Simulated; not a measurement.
# La2Fe2As2O2, r2SCAN +U: a self-consistent calculation at fixed positions

Program: an electronic-structure code (development build), plane waves with its own PAW datasets. The cell matches entry 4107570 of the Crystallography Open Database, at 1.014 times its volume per atom.

## Input

Lengths are in Å, energies in eV and positions fractional. Keys for the starting density, mixing and convergence are left out.

```yaml
crystal:
  lattice:
    - [4.05473709, 0.0, 0.0]
    - [0.0, 4.05473709, 0.0]
    - [0.0, 0.0, 8.78293756]
  atoms:
    - { symbol: La, position: [0.25, 0.25, 0.14154], spin: 0.0 }
    - { symbol: La, position: [0.75, 0.75, 0.85846], spin: 0.0 }
    - { symbol: Fe, position: [0.75, 0.25, 0.5], spin: 4.0 }
    - { symbol: Fe, position: [0.25, 0.75, 0.5], spin: -4.0 }
    - { symbol: As, position: [0.25, 0.25, 0.6512], spin: 0.0 }
    - { symbol: As, position: [0.75, 0.75, 0.3488], spin: 0.0 }
    - { symbol: O, position: [0.75, 0.25, 0.0], spin: 0.0 }
    - { symbol: O, position: [0.25, 0.75, 0.0], spin: 0.0 }
kpoints:
  mp_grid: { grid: [5, 5, 2], shift: [0.5, 0.5, 0.5] }
magnetization:
  spin_polarized: true
scf:
  occupations: { method: fermi_dirac, width: 0.1099 }
hamiltonian:
  pseudopotentials: { kind: paw }
  xc: r2scan
  hubbard: { projectors: atomic, sites: [{ species: Fe, l: d, u_eff: 5.89 }] }
basis:
  ecutwfc: 500
```

## Result

- Free energy: -32373.0584 eV per cell, -4046.6323 eV per atom (its zero depends on the PAW datasets)
- Energy extrapolated to zero smearing: -32373.0158 eV per cell
- Valence electrons: 96
- k-points at the start of the run: 25 (the crystal's symmetry wasn't imposed)
- Spin: collinear
- Total spin moment of the cell: about 0.0 μB

Electrons near each atom are the smooth valence density's integral over a sphere (radii in Å: La 1.40, Fe 1.40, As 1.40, O 0.95). The spheres may overlap, only waves up to 11 Å⁻¹ are summed, and the values aren't ionic charges. The spin moments are the program's own, from other spheres that don't overlap.

| Atom | Electrons | Spin moment, μB |
|---|---|---|
| La 1 | 8.27 | 0.00 |
| La 2 | 8.27 | 0.00 |
| Fe 3 | 15.64 | 2.89 |
| Fe 4 | 15.64 | -2.89 |
| As 5 | 14.39 | 0.01 |
| As 6 | 14.39 | -0.01 |
| O 7 | 5.75 | 0.00 |
| O 8 | 5.75 | 0.00 |

Long-wave Fourier components of the smooth valence density, as its integral over the cell times exp(-iG·r), in electrons:

| h k l | d, Å | Re | Im |
|---|---|---|---|
| 0 0 1 | 8.783 | -23.3 | 0.00 |
| 0 0 2 | 4.391 | 27.1 | 0.00 |
| 0 1 1 | 3.681 | 10.0 | 0.00 |
| 0 1 -1 | 3.681 | -10.2 | 0.00 |
| 1 0 1 | 3.681 | 10.2 | 0.00 |
| 1 0 -1 | 3.681 | -10.2 | 0.00 |
| 0 1 2 | 2.979 | -26.6 | 0.00 |
| 0 1 -2 | 2.979 | 26.9 | 0.00 |
| 1 0 2 | 2.979 | -26.9 | 0.00 |
| 1 0 -2 | 2.979 | 26.9 | 0.00 |
| 0 0 3 | 2.928 | -1.33 | 0.00 |
| 1 1 0 | 2.867 | 4.13 | 0.00 |
| 1 -1 0 | 2.867 | -4.13 | 0.00 |
| 1 1 1 | 2.726 | -6.34 | 0.00 |

This state isn't known to be the ground state.
